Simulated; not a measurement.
# Co4C2, a composed functional: a self-consistent calculation at fixed positions

Program: an electronic-structure code (development build), plane waves with its own PAW datasets. The cell is a slab in vacuum. It was generated, and needn't be a real material.

## Input

Lengths are in Å, energies in eV and positions fractional. Keys for the starting density, mixing and convergence are left out.

```yaml
crystal:
  lattice:
    - [2.808413, 0.0, 0.0]
    - [0.217331, 4.487326, 0.0]
    - [0.0, 0.0, 12.296697]
  atoms:
    - { symbol: Co, position: [0.055147, 0.358789, 0.220218] }
    - { symbol: Co, position: [0.463952, 0.177801, 0.035565] }
    - { symbol: Co, position: [0.948434, 0.65364, 0.046881] }
    - { symbol: Co, position: [0.51667, 0.858929, 0.213017] }
    - { symbol: C, position: [0.997146, 0.967807, 0.120401] }
    - { symbol: C, position: [0.541291, 0.512679, 0.312124] }
kpoints:
  mp_grid: { grid: [6, 4, 1], shift: [0.5, 0.0, 0.0] }
magnetization:
  spin_polarized: false
scf:
  occupations: { method: fermi_dirac }
  lower_state_search: "off"
hamiltonian:
  pseudopotentials: { kind: paw }
  xc: { exchange: r2scan, correlation: pbesol }
basis:
  ecutwfc: 500
```

## Result

- Free energy: -21040.0432 eV per cell, -3506.6739 eV per atom (its zero depends on the PAW datasets)
- Energy extrapolated to zero smearing: -21039.8893 eV per cell
- Valence electrons: 76
- k-points at the start of the run: 12
- Spin: not polarised

Electrons near each atom are the smooth valence density's integral over a sphere (radii in Å: Co 1.39, C 1.06). The spheres may overlap, only waves up to 11 Å⁻¹ are summed, and the values aren't ionic charges.

| Atom | Electrons |
|---|---|
| Co 1 | 17.09 |
| Co 2 | 16.82 |
| Co 3 | 17.07 |
| Co 4 | 17.40 |
| C 5 | 4.32 |
| C 6 | 3.51 |

Long-wave Fourier components of the smooth valence density, as its integral over the cell times exp(-iG·r), in electrons:

| h k l | d, Å | Re | Im |
|---|---|---|---|
| 0 0 1 | 12.297 | 40.3 | -47.3 |
| 0 0 2 | 6.148 | -3.66 | -29.2 |
| 0 1 0 | 4.487 | -1.97 | -0.21 |
| 0 1 1 | 4.215 | 3.11 | 1.41 |
| 0 1 -1 | 4.215 | 0.91 | -2.22 |
| 0 0 3 | 4.099 | 4.21 | 1.75 |
| 0 1 2 | 3.625 | 3.59 | -5.00 |
| 0 1 -2 | 3.625 | -0.87 | 2.12 |
| 0 0 4 | 3.074 | 27.3 | -5.58 |
| 0 1 3 | 3.026 | -2.61 | -4.79 |
| 0 1 -3 | 3.026 | -6.72 | -2.36 |
| 1 0 0 | 2.805 | -0.84 | -1.18 |
| 1 0 1 | 2.735 | -0.70 | 0.54 |
| 1 0 -1 | 2.735 | 2.81 | 0.18 |

This state isn't known to be the ground state.
